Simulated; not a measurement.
# CeP, a composed functional: a self-consistent calculation at fixed positions

Program: an electronic-structure code (development build), plane waves with its own PAW datasets. The cell is a known structure type with other elements put in, then strained and with its atoms displaced. It was generated, and needn't be a real material.

## Input

Lengths are in Å, energies in eV and positions fractional. Keys for the starting density, mixing and convergence are left out.

```yaml
crystal:
  lattice:
    - [9.9e-05, 2.915237, 2.919806]
    - [2.907269, 0.013356, 2.906549]
    - [2.89826, 2.892971, 0.022365]
  atoms:
    - { symbol: Ce, position: [0.991599, 0.966306, 0.996512] }
    - { symbol: P, position: [0.558629, 0.442756, 0.500892] }
kpoints:
  mp_grid: { grid: [3, 3, 3], shift: [0, 0, 0] }
magnetization:
  spin_polarized: false
scf:
  occupations: { method: fermi_dirac, width: 0.0937 }
hamiltonian:
  pseudopotentials: { kind: paw }
  xc:
    exchange: pbe
    correlation: pbe
    exx: { coeff: 0.212, omega: 0.327 }
basis:
  ecutwfc: 420
```

## Result

The hybrid ran on the mesh above. Its free energy and density were then corrected to a 5×5×5 mesh, by adding the change that a PBE run showed between the two meshes.

- Free energy: -7337.0800 eV per cell, -3668.5400 eV per atom (its zero depends on the PAW datasets)
- Valence electrons: 17
- k-points at the start of the run: 14
- Spin: not polarised

Electrons near each atom are the smooth valence density's integral over a sphere (radii in Å: Ce 1.40, P 1.39). The spheres may overlap, only waves up to 11 Å⁻¹ are summed, and the values aren't ionic charges.

| Atom | Electrons |
|---|---|
| Ce 1 | 9.28 |
| P 2 | 4.67 |

Long-wave Fourier components of the smooth valence density, as the integral over the cell of the density times exp(-iG·r), in electrons:

| h k l | d, Å | Re | Im |
|---|---|---|---|
| 1 1 1 | 3.363 | 2.83 | 1.57 |
| 1 0 0 | 3.363 | 3.20 | 1.15 |
| 0 1 0 | 3.343 | 3.06 | 0.31 |
| 0 0 1 | 3.329 | 3.01 | 0.14 |
| 0 1 1 | 2.903 | 5.69 | 1.57 |
| 1 1 0 | 2.902 | 5.75 | 1.07 |
| 1 0 1 | 2.897 | 5.73 | -0.33 |
| 2 1 1 | 2.063 | 1.90 | 0.39 |
| 1 2 1 | 2.055 | 1.79 | 0.90 |
| 1 -1 0 | 2.054 | 1.86 | -0.51 |
| 1 0 -1 | 2.049 | 1.95 | -0.09 |
| 1 1 2 | 2.047 | 1.88 | 0.47 |
| 0 1 -1 | 2.038 | 1.85 | 0.42 |
| 2 2 1 | 1.757 | 0.58 | 0.35 |

This state isn't known to be the ground state. Spin polarisation was switched off, and a magnetic state may lie much lower.
